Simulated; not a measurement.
# TiRb2Br6, a composed functional: a self-consistent calculation at fixed positions

Program: an electronic-structure code (development build), plane waves with its own PAW datasets. The cell is a known structure type with other elements put in, at an estimated volume. It was generated, and needn't be a real material.

## Input

Lengths are in Å, energies in eV and positions fractional. Keys for the starting density, mixing and convergence are left out.

```yaml
crystal:
  lattice:
    - [0.0, 5.164245, 5.164245]
    - [5.164245, 0.0, 5.164245]
    - [5.164245, 5.164245, 0.0]
  atoms:
    - { symbol: Ti, position: [0.0, 0.0, 0.0] }
    - { symbol: Rb, position: [0.25, 0.25, 0.25] }
    - { symbol: Rb, position: [0.75, 0.75, 0.75] }
    - { symbol: Br, position: [0.765, 0.235, 0.235] }
    - { symbol: Br, position: [0.235, 0.765, 0.235] }
    - { symbol: Br, position: [0.235, 0.765, 0.765] }
    - { symbol: Br, position: [0.765, 0.235, 0.765] }
    - { symbol: Br, position: [0.235, 0.235, 0.765] }
    - { symbol: Br, position: [0.765, 0.765, 0.235] }
kpoints:
  mp_grid: { grid: [3, 3, 3], shift: [0.0, 0.0, 0.0] }
magnetization:
  spin_polarized: false
scf:
  occupations: { method: fermi_dirac, width: 0.0993 }
  lower_state_search: "off"
hamiltonian:
  pseudopotentials: { kind: paw }
  xc: { exchange: slater, correlation: none }
basis:
  ecutwfc: 420
```

## Result

- Free energy: -24216.3417 eV per cell, -2690.7046 eV per atom (its zero depends on the PAW datasets)
- Energy extrapolated to zero smearing: -24216.3412 eV per cell
- Valence electrons: 72
- k-points at the start of the run: 4
- Spin: not polarised

Electrons near each atom are the smooth valence density's integral over a sphere (radii in Å: Ti 1.40, Rb 1.40, Br 1.40). The spheres may overlap, only waves up to 11 Å⁻¹ are summed, and the values aren't ionic charges.

| Atom | Electrons |
|---|---|
| Ti 1 | 11.20 |
| Rb 2 | 7.41 |
| Rb 3 | 7.41 |
| Br 4 | 6.07 |
| Br 5 | 6.07 |
| Br 6 | 6.07 |
| Br 7 | 6.07 |
| Br 8 | 6.07 |
| Br 9 | 6.07 |

Long-wave Fourier components of the smooth valence density, as its integral over the cell times exp(-iG·r), in electrons:

| h k l | d, Å | Re | Im |
|---|---|---|---|
| 0 1 0 | 5.963 | 13.3 | 0.00 |
| 1 0 0 | 5.963 | 13.3 | 0.00 |
| 1 1 1 | 5.963 | 13.3 | 0.00 |
| 0 0 1 | 5.963 | 13.3 | 0.00 |
| 0 1 1 | 5.164 | 7.15 | 0.00 |
| 1 0 1 | 5.164 | 7.15 | 0.00 |
| 1 1 0 | 5.164 | 7.15 | 0.00 |
| 0 1 -1 | 3.652 | 11.0 | 0.00 |
| 1 0 -1 | 3.652 | 11.0 | 0.00 |
| 1 1 2 | 3.652 | 11.0 | 0.00 |
| 1 2 1 | 3.652 | 11.0 | 0.00 |
| 1 -1 0 | 3.652 | 11.0 | 0.00 |
| 2 1 1 | 3.652 | 11.0 | 0.00 |
| 0 2 1 | 3.114 | 6.78 | 0.00 |

This state isn't known to be the ground state.
